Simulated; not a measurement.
# Cr2F4, PBE: a self-consistent calculation at fixed positions

Program: an electronic-structure code (development build), plane waves with its own PAW datasets. The cell is a known structure type with other elements put in, at an estimated volume. It was generated, and needn't be a real material.

## Input

Lengths are in Å, energies in eV and positions fractional. Keys for the starting density, mixing and convergence are left out.

```yaml
crystal:
  lattice:
    - [4.74792, 0.0, 0.0]
    - [0.0, 4.74792, 0.0]
    - [0.0, 0.0, 3.21294]
  atoms:
    - { symbol: Cr, position: [0.0, 0.0, 0.0], spin: 3, spin_axis: [1.0, 0.0, 0.0] }
    - { symbol: Cr, position: [0.5, 0.5, 0.5], spin: 3, spin_axis: [-0.5, 0.86602, 0.0] }
    - { symbol: F, position: [0.3052, 0.3052, 0.0] }
    - { symbol: F, position: [0.1948, 0.8052, 0.5] }
    - { symbol: F, position: [0.6948, 0.6948, 0.0] }
    - { symbol: F, position: [0.8052, 0.1948, 0.5] }
kpoints:
  mp_grid: { grid: [4, 4, 6], shift: [0.0, 0.0, 0.5] }
magnetization:
  noncollinear: true
  spin_orbit: false
scf:
  occupations: { method: fermi_dirac }
hamiltonian:
  pseudopotentials: { kind: paw }
  xc: pbe
basis:
  ecutwfc: 420
```

## Result

- Free energy: -9990.6964 eV per cell, -1665.1161 eV per atom (its zero depends on the PAW datasets)
- Energy extrapolated to zero smearing: -9990.6470 eV per cell
- Valence electrons: 56
- k-points at the start of the run: 18
- Spin: spinor wavefunctions
- Total spin moment of the cell: about (4.0, 6.9, 0.0) μB

Electrons near each atom are the smooth valence density's integral over a sphere (radii in Å: Cr 1.40, F 0.96). The spheres may overlap, only waves up to 11 Å⁻¹ are summed, and the values aren't ionic charges. The spin moments are the program's own, under a smooth weight round each atom that overlaps its neighbours', so an atom can show some of a neighbour's spin and they needn't add up to the total.

| Atom | Electrons | Spin moment (x, y, z), μB |
|---|---|---|
| Cr 1 | 13.41 | 1.71, 2.94, 0.00 |
| Cr 2 | 13.41 | 1.70, 2.95, 0.00 |
| F 3 | 6.75 | 0.21, 0.37, 0.00 |
| F 4 | 6.75 | 0.21, 0.37, 0.00 |
| F 5 | 6.75 | 0.21, 0.37, 0.00 |
| F 6 | 6.75 | 0.21, 0.37, 0.00 |

Long-wave Fourier components of the smooth valence density, as the integral over the cell of the density times exp(-iG·r), in electrons:

| h k l | d, Å | Re | Im |
|---|---|---|---|
| 1 1 0 | 3.357 | 22.6 | 0.00 |
| 1 -1 0 | 3.357 | 22.6 | 0.00 |
| 0 1 1 | 2.661 | 10.4 | 0.00 |
| 0 1 -1 | 2.661 | 10.4 | 0.00 |
| 1 0 1 | 2.661 | 10.4 | 0.00 |
| 1 0 -1 | 2.661 | 10.4 | 0.00 |
| 0 2 0 | 2.374 | 1.53 | 0.00 |
| 2 0 0 | 2.374 | 1.53 | 0.00 |
| 1 1 1 | 2.321 | -16.3 | 0.00 |
| 1 1 -1 | 2.321 | -16.3 | 0.00 |
| 1 -1 1 | 2.321 | 16.3 | 0.00 |
| 1 -1 -1 | 2.321 | 16.3 | 0.00 |
| 1 2 0 | 2.123 | 10.2 | 0.00 |
| 1 -2 0 | 2.123 | -10.2 | 0.00 |

This state isn't known to be the ground state.
